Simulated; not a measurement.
# Nb3Mn3Si3, r2SCAN: a self-consistent calculation at fixed positions

Program: an electronic-structure code (development build), plane waves with its own PAW datasets. The cell is disordered. It was generated, and needn't be a real material.

## Input

Lengths are in Å, energies in eV and positions fractional. Keys for the starting density, mixing and convergence are left out.

```yaml
crystal:
  lattice:
    - [5.629805, -0.639282, -0.315914]
    - [0.046149, 5.089058, -0.096931]
    - [-0.49903, 1.582678, 5.038121]
  atoms:
    - { symbol: Nb, position: [0.413281, 0.004749, 0.699304] }
    - { symbol: Nb, position: [0.688484, 0.933273, 0.216549] }
    - { symbol: Nb, position: [0.84882, 0.492285, 0.074857] }
    - { symbol: Mn, position: [0.53571, 0.541546, 0.619898] }
    - { symbol: Mn, position: [0.935057, 0.966753, 0.691772] }
    - { symbol: Mn, position: [0.329276, 0.568484, 0.120075] }
    - { symbol: Si, position: [0.268807, 0.09167, 0.154161] }
    - { symbol: Si, position: [0.108821, 0.717727, 0.404214] }
    - { symbol: Si, position: [0.105406, 0.386822, 0.775984] }
kpoints:
  mp_grid: { grid: [3, 4, 4], shift: [0.5, 0.0, 0.0] }
magnetization:
  spin_polarized: false
scf:
  occupations: { method: fermi_dirac, width: 0.0371 }
  lower_state_search: "off"
hamiltonian:
  pseudopotentials: { kind: paw }
  xc: r2scan
basis:
  ecutwfc: 500
```

## Result

- Free energy: -27313.6689 eV per cell, -3034.8521 eV per atom (its zero depends on the PAW datasets)
- Energy extrapolated to zero smearing: -27313.6438 eV per cell
- Valence electrons: 96
- k-points at the start of the run: 26
- Spin: not polarised

Electrons near each atom are the smooth valence density's integral over a sphere (radii in Å: Nb 1.40, Mn 1.40, Si 1.40). The spheres may overlap, only waves up to 11 Å⁻¹ are summed, and the values aren't ionic charges.

| Atom | Electrons |
|---|---|
| Nb 1 | 11.31 |
| Nb 2 | 11.48 |
| Nb 3 | 11.40 |
| Mn 4 | 14.52 |
| Mn 5 | 14.52 |
| Mn 6 | 14.83 |
| Si 7 | 3.85 |
| Si 8 | 4.05 |
| Si 9 | 3.93 |

Long-wave Fourier components of the smooth valence density, as its integral over the cell times exp(-iG·r), in electrons:

| h k l | d, Å | Re | Im |
|---|---|---|---|
| 1 0 0 | 5.574 | -9.96 | 3.18 |
| 0 0 1 | 5.029 | 3.04 | 6.24 |
| 0 1 0 | 4.880 | -2.83 | 14.2 |
| 0 1 1 | 4.089 | -7.63 | 11.0 |
| 1 0 -1 | 4.068 | 4.61 | -3.07 |
| 1 -1 0 | 3.777 | 11.2 | 10.8 |
| 1 -1 -1 | 3.613 | -24.0 | -8.33 |
| 1 1 0 | 3.575 | 9.52 | 3.21 |
| 1 0 1 | 3.471 | 5.22 | -1.44 |
| 0 1 -1 | 3.112 | -12.8 | -12.0 |
| 1 1 1 | 3.052 | -0.04 | 10.3 |
| 1 1 -1 | 2.792 | -13.4 | -6.53 |
| 2 0 0 | 2.787 | 6.33 | 16.8 |
| 1 -1 1 | 2.647 | -1.31 | 15.9 |

This state isn't known to be the ground state.
